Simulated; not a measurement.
# Cs2H6Y2Zn2, r2SCAN: a self-consistent calculation at fixed positions

Program: an electronic-structure code (development build), plane waves with its own PAW datasets. The cell is a slab in vacuum. It was generated, and needn't be a real material.

## Input

Lengths are in Å, energies in eV and positions fractional. Keys for the starting density, mixing and convergence are left out.

```yaml
crystal:
  lattice:
    - [6.984596, 0.0, 0.0]
    - [0.898824, -3.461525, 0.0]
    - [0.0, 0.0, 20.096898]
  atoms:
    - { symbol: Cs, position: [0.505726, 0.758029, 0.420233] }
    - { symbol: Cs, position: [0.47919, 0.257696, 0.189061] }
    - { symbol: H, position: [0.246926, 0.370929, 0.043707] }
    - { symbol: H, position: [0.747472, 0.635603, 0.27735] }
    - { symbol: H, position: [0.76516, 0.615574, 0.098623] }
    - { symbol: H, position: [0.237302, 0.381627, 0.330137] }
    - { symbol: "Y", position: [0.999569, 0.991877, 0.072596] }
    - { symbol: "Y", position: [0.990966, 0.007387, 0.303624] }
    - { symbol: H, position: [0.876943, 0.063137, 0.420198] }
    - { symbol: H, position: [0.108558, 0.938225, 0.185215] }
    - { symbol: Zn, position: [0.062875, 0.465549, 0.422204] }
    - { symbol: Zn, position: [0.906604, 0.542004, 0.189524] }
kpoints:
  mp_grid: { grid: [3, 5, 1], shift: [0.0, 0.0, 0.0] }
magnetization:
  spin_polarized: false
scf:
  occupations: { method: fermi_dirac, width: 0.0798 }
  lower_state_search: "off"
hamiltonian:
  pseudopotentials: { kind: paw }
  xc: r2scan
basis:
  ecutwfc: 500
```

## Result

- Free energy: -25837.1900 eV per cell, -2153.0992 eV per atom (its zero depends on the PAW datasets)
- Energy extrapolated to zero smearing: -25837.1201 eV per cell
- Valence electrons: 70
- k-points at the start of the run: 8
- Spin: not polarised

Electrons near each atom are the smooth valence density's integral over a sphere (radii in Å: Cs 1.40, H 0.66, Y 1.40, Zn 1.40). The spheres may overlap, only waves up to 11 Å⁻¹ are summed, and the values aren't ionic charges.

| Atom | Electrons |
|---|---|
| Cs 1 | 6.71 |
| Cs 2 | 6.71 |
| H 3 | 0.59 |
| H 4 | 0.61 |
| H 5 | 0.61 |
| H 6 | 0.61 |
| Y 7 | 8.75 |
| Y 8 | 8.82 |
| H 9 | 0.60 |
| H 10 | 0.61 |
| Zn 11 | 11.08 |
| Zn 12 | 11.26 |

Long-wave Fourier components of the smooth valence density, as its integral over the cell times exp(-iG·r), in electrons:

| h k l | d, Å | Re | Im |
|---|---|---|---|
| 0 0 1 | 20.097 | -3.73 | -47.9 |
| 0 0 2 | 10.048 | -5.56 | 0.98 |
| 1 0 0 | 6.760 | 25.4 | 1.67 |
| 0 0 3 | 6.699 | -7.62 | -16.0 |
| 1 0 1 | 6.408 | 6.09 | -12.7 |
| 1 0 -1 | 6.408 | -1.17 | 21.9 |
| 1 0 2 | 5.609 | 4.80 | -6.95 |
| 1 0 -2 | 5.609 | -7.74 | -6.09 |
| 0 0 4 | 5.024 | -6.30 | 14.6 |
| 1 0 3 | 4.758 | -1.87 | -11.0 |
| 1 0 -3 | 4.758 | 9.51 | 2.05 |
| 1 0 4 | 4.032 | -3.38 | -3.65 |
| 1 0 -4 | 4.032 | -0.39 | 6.12 |
| 0 0 5 | 4.019 | 13.1 | -9.73 |

This state isn't known to be the ground state.
